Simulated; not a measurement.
# Ge2O10Li2Ta2, a composed functional: a self-consistent calculation at fixed positions

Program: an electronic-structure code (development build), plane waves with its own PAW datasets. The cell matches entry 1535358 of the Crystallography Open Database, at 1.021 times its volume per atom.

## Input

Lengths are in Å, energies in eV and positions fractional. Keys for the starting density, mixing and convergence are left out.

```yaml
crystal:
  lattice:
    - [3.820435, 4.092784, 0.0]
    - [3.820435, -4.092784, 0.0]
    - [3.728622, 0.0, -6.576917]
  atoms:
    - { symbol: Ge, position: [0.3603, 0.6397, 0.75] }
    - { symbol: Ge, position: [0.6397, 0.3603, 0.25] }
    - { symbol: O, position: [0.7018, 0.6972, 0.6474] }
    - { symbol: O, position: [0.3028, 0.2982, 0.8526] }
    - { symbol: O, position: [0.2982, 0.3028, 0.3526] }
    - { symbol: O, position: [0.6972, 0.7018, 0.1474] }
    - { symbol: O, position: [0.2398, 0.7666, 0.9359] }
    - { symbol: O, position: [0.2334, 0.7602, 0.5641] }
    - { symbol: O, position: [0.7602, 0.2334, 0.0641] }
    - { symbol: O, position: [0.7666, 0.2398, 0.4359] }
    - { symbol: O, position: [0.0688, 0.9312, 0.25] }
    - { symbol: O, position: [0.9312, 0.0688, 0.75] }
    - { symbol: Li, position: [0.292, 0.708, 0.25] }
    - { symbol: Li, position: [0.708, 0.292, 0.75] }
    - { symbol: Ta, position: [0.0, 0.0, 0.0] }
    - { symbol: Ta, position: [0.0, 0.0, 0.5] }
kpoints:
  mp_grid: { grid: [4, 4, 3], shift: [0.5, 0.5, 0.5] }
magnetization:
  spin_polarized: false
scf:
  occupations: { method: gaussian, width: 0.0158 }
  lower_state_search: "off"
hamiltonian:
  pseudopotentials: { kind: paw }
  xc: { exchange: { b88: 0.17, pbe: 0.83 }, correlation: lda }
basis:
  ecutwfc: 420
```

## Result

- Free energy: -34894.8943 eV per cell, -2180.9309 eV per atom (its zero depends on the PAW datasets)
- Energy extrapolated to zero smearing: -34894.8943 eV per cell
- Valence electrons: 120
- k-points at the start of the run: 16
- Spin: not polarised

Electrons near each atom are the smooth valence density's integral over a sphere (radii in Å: Ge 1.40, O 0.95, Li 1.40, Ta 1.40). The spheres may overlap, only waves up to 11 Å⁻¹ are summed, and the values aren't ionic charges.

| Atom | Electrons |
|---|---|
| Ge 1 | 14.94 |
| Ge 2 | 14.94 |
| O 3 | 5.83 |
| O 4 | 5.83 |
| O 5 | 5.83 |
| O 6 | 5.83 |
| O 7 | 5.83 |
| O 8 | 5.83 |
| O 9 | 5.83 |
| O 10 | 5.83 |
| O 11 | 5.86 |
| O 12 | 5.86 |
| Li 13 | 3.22 |
| Li 14 | 3.22 |
| Ta 15 | 11.72 |
| Ta 16 | 11.72 |

Long-wave Fourier components of the smooth valence density, as its integral over the cell times exp(-iG·r), in electrons:

| h k l | d, Å | Re | Im |
|---|---|---|---|
| 0 1 0 | 5.160 | 8.13 | 0.00 |
| 1 0 0 | 5.160 | 8.13 | 0.00 |
| 0 1 1 | 5.122 | -16.8 | 0.00 |
| 1 0 1 | 5.122 | 16.8 | 0.00 |
| 1 -1 0 | 4.093 | 16.4 | 0.00 |
| 1 -1 1 | 3.475 | -23.7 | 0.00 |
| 1 -1 -1 | 3.475 | 23.7 | 0.00 |
| 0 1 -1 | 3.466 | 15.8 | 0.00 |
| 1 0 -1 | 3.466 | -15.8 | 0.00 |
| 1 0 2 | 3.432 | 40.2 | 0.00 |
| 0 1 2 | 3.432 | 40.2 | 0.00 |
| 1 1 0 | 3.324 | 51.2 | 0.00 |
| 0 0 2 | 3.288 | -11.4 | 0.00 |
| 1 1 2 | 3.283 | -12.1 | 0.00 |

This state isn't known to be the ground state.
